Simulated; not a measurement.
# I4Tl2Ag2, PBE: a self-consistent calculation at fixed positions

Program: an electronic-structure code (development build), plane waves with its own PAW datasets. The cell matches entry 1509391 of the Crystallography Open Database, at 0.993 times its volume per atom.

## Input

Lengths are in Å, energies in eV and positions fractional. Keys for the starting density, mixing and convergence are left out.

```yaml
crystal:
  lattice:
    - [-4.160703, 4.160703, 3.821461]
    - [4.160703, -4.160703, 3.821461]
    - [4.160703, 4.160703, -3.821461]
  atoms:
    - { symbol: I, position: [0.682, 0.182, 0.864] }
    - { symbol: I, position: [0.182, 0.318, 0.5] }
    - { symbol: I, position: [0.318, 0.818, 0.136] }
    - { symbol: I, position: [0.818, 0.682, 0.5] }
    - { symbol: Tl, position: [0.25, 0.25, 0.0] }
    - { symbol: Tl, position: [0.75, 0.75, 0.0] }
    - { symbol: Ag, position: [0.25, 0.75, 0.5] }
    - { symbol: Ag, position: [0.75, 0.25, 0.5] }
kpoints:
  mp_grid: { grid: [3, 3, 3], shift: [0.0, 0.0, 0.0] }
magnetization:
  spin_polarized: false
scf:
  occupations: { method: fermi_dirac }
  lower_state_search: "off"
hamiltonian:
  pseudopotentials: { kind: paw }
  xc: pbe
basis:
  ecutwfc: 420
```

## Result

- Free energy: -68124.5333 eV per cell, -8515.5667 eV per atom (its zero depends on the PAW datasets)
- Energy extrapolated to zero smearing: -68124.5333 eV per cell
- Valence electrons: 132
- k-points at the start of the run: 6
- Spin: not polarised

Electrons near each atom are the smooth valence density's integral over a sphere (radii in Å: I 1.40, Tl 1.40, Ag 1.40). The spheres may overlap, only waves up to 11 Å⁻¹ are summed, and the values aren't ionic charges.

| Atom | Electrons |
|---|---|
| I 1 | 15.08 |
| I 2 | 15.08 |
| I 3 | 15.08 |
| I 4 | 15.08 |
| Tl 5 | 11.13 |
| Tl 6 | 11.13 |
| Ag 7 | 17.95 |
| Ag 8 | 17.95 |

Long-wave Fourier components of the smooth valence density, as its integral over the cell times exp(-iG·r), in electrons:

| h k l | d, Å | Re | Im |
|---|---|---|---|
| 0 0 1 | 5.884 | -22.5 | 0.00 |
| 1 -1 0 | 5.884 | -22.5 | 0.00 |
| 1 -1 1 | 4.161 | 15.0 | 0.00 |
| 1 -1 -1 | 4.161 | 15.0 | 0.00 |
| 1 1 -1 | 3.821 | 2.22 | 0.00 |
| 0 1 1 | 3.346 | 30.3 | 0.00 |
| 0 1 -2 | 3.346 | -30.3 | 0.00 |
| 1 0 1 | 3.346 | -30.3 | 0.00 |
| 1 0 -2 | 3.346 | 30.3 | 0.00 |
| 1 -2 0 | 3.346 | -30.3 | 0.00 |
| 1 -2 1 | 3.346 | 30.3 | 0.00 |
| 2 -1 0 | 3.346 | 30.3 | 0.00 |
| 2 -1 -1 | 3.346 | -30.3 | 0.00 |
| 0 2 -1 | 3.205 | 4.36 | 0.00 |

This state isn't known to be the ground state.
